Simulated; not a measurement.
# F6Br2, r2SCAN: a self-consistent calculation at fixed positions

Program: an electronic-structure code (development build), plane waves with its own PAW datasets. The cell is strained, with displaced atoms. It was generated, and needn't be a real material.

## Input

Lengths are in Å, energies in eV and positions fractional. Keys for the starting density, mixing and convergence are left out.

```yaml
crystal:
  lattice:
    - [2.5845, 3.635879, 0.028349]
    - [2.671643, -3.699283, 0.020192]
    - [-0.060495, -0.007396, -6.795909]
  atoms:
    - { symbol: F, position: [0.107917, 0.869549, 0.042432] }
    - { symbol: F, position: [0.910643, 0.167613, 0.517139] }
    - { symbol: F, position: [0.597765, 0.445789, 0.788165] }
    - { symbol: F, position: [0.424306, 0.600338, 0.299423] }
    - { symbol: F, position: [0.243883, 0.761515, 0.700136] }
    - { symbol: F, position: [0.774569, 0.249139, 0.201772] }
    - { symbol: Br, position: [0.360926, 0.661158, 0.929749] }
    - { symbol: Br, position: [0.680673, 0.354529, 0.425449] }
kpoints:
  mp_grid: { grid: [4, 4, 3], shift: [0.5, 0.0, 0.5] }
magnetization:
  spin_polarized: false
scf:
  occupations: { method: cold, width: 0.0312 }
  lower_state_search: "off"
hamiltonian:
  pseudopotentials: { kind: paw }
  xc: r2scan
basis:
  ecutwfc: 500
```

## Result

- Free energy: -10433.6515 eV per cell, -1304.2064 eV per atom (its zero depends on the PAW datasets)
- Energy extrapolated to zero smearing: -10433.6515 eV per cell
- Valence electrons: 56
- k-points at the start of the run: 24
- Spin: not polarised

Electrons near each atom are the smooth valence density's integral over a sphere (radii in Å: F 0.96, Br 1.40). The spheres may overlap, only waves up to 11 Å⁻¹ are summed, and the values aren't ionic charges.

| Atom | Electrons |
|---|---|
| F 1 | 6.67 |
| F 2 | 6.82 |
| F 3 | 6.68 |
| F 4 | 6.66 |
| F 5 | 6.70 |
| F 6 | 6.75 |
| Br 7 | 6.65 |
| Br 8 | 7.43 |

Long-wave Fourier components of the smooth valence density, as its integral over the cell times exp(-iG·r), in electrons:

| h k l | d, Å | Re | Im |
|---|---|---|---|
| 0 0 1 | 6.795 | -0.62 | -1.12 |
| 0 1 0 | 4.321 | -7.79 | 1.04 |
| 1 0 0 | 4.224 | -3.64 | 0.56 |
| 0 1 -1 | 3.668 | 7.86 | 10.2 |
| 1 -1 0 | 3.667 | -7.93 | 0.93 |
| 0 1 1 | 3.624 | -5.27 | 8.02 |
| 1 0 -1 | 3.613 | -6.75 | -5.28 |
| 1 0 1 | 3.562 | 5.71 | -7.67 |
| 0 0 2 | 3.397 | -4.61 | 0.31 |
| 1 -1 -1 | 3.230 | -5.25 | -9.08 |
| 1 -1 1 | 3.224 | 7.38 | -7.45 |
| 0 1 -2 | 2.688 | 11.2 | 7.14 |
| 1 0 -2 | 2.668 | 14.2 | 9.00 |
| 0 1 2 | 2.653 | 11.2 | -10.7 |

This state isn't known to be the ground state.
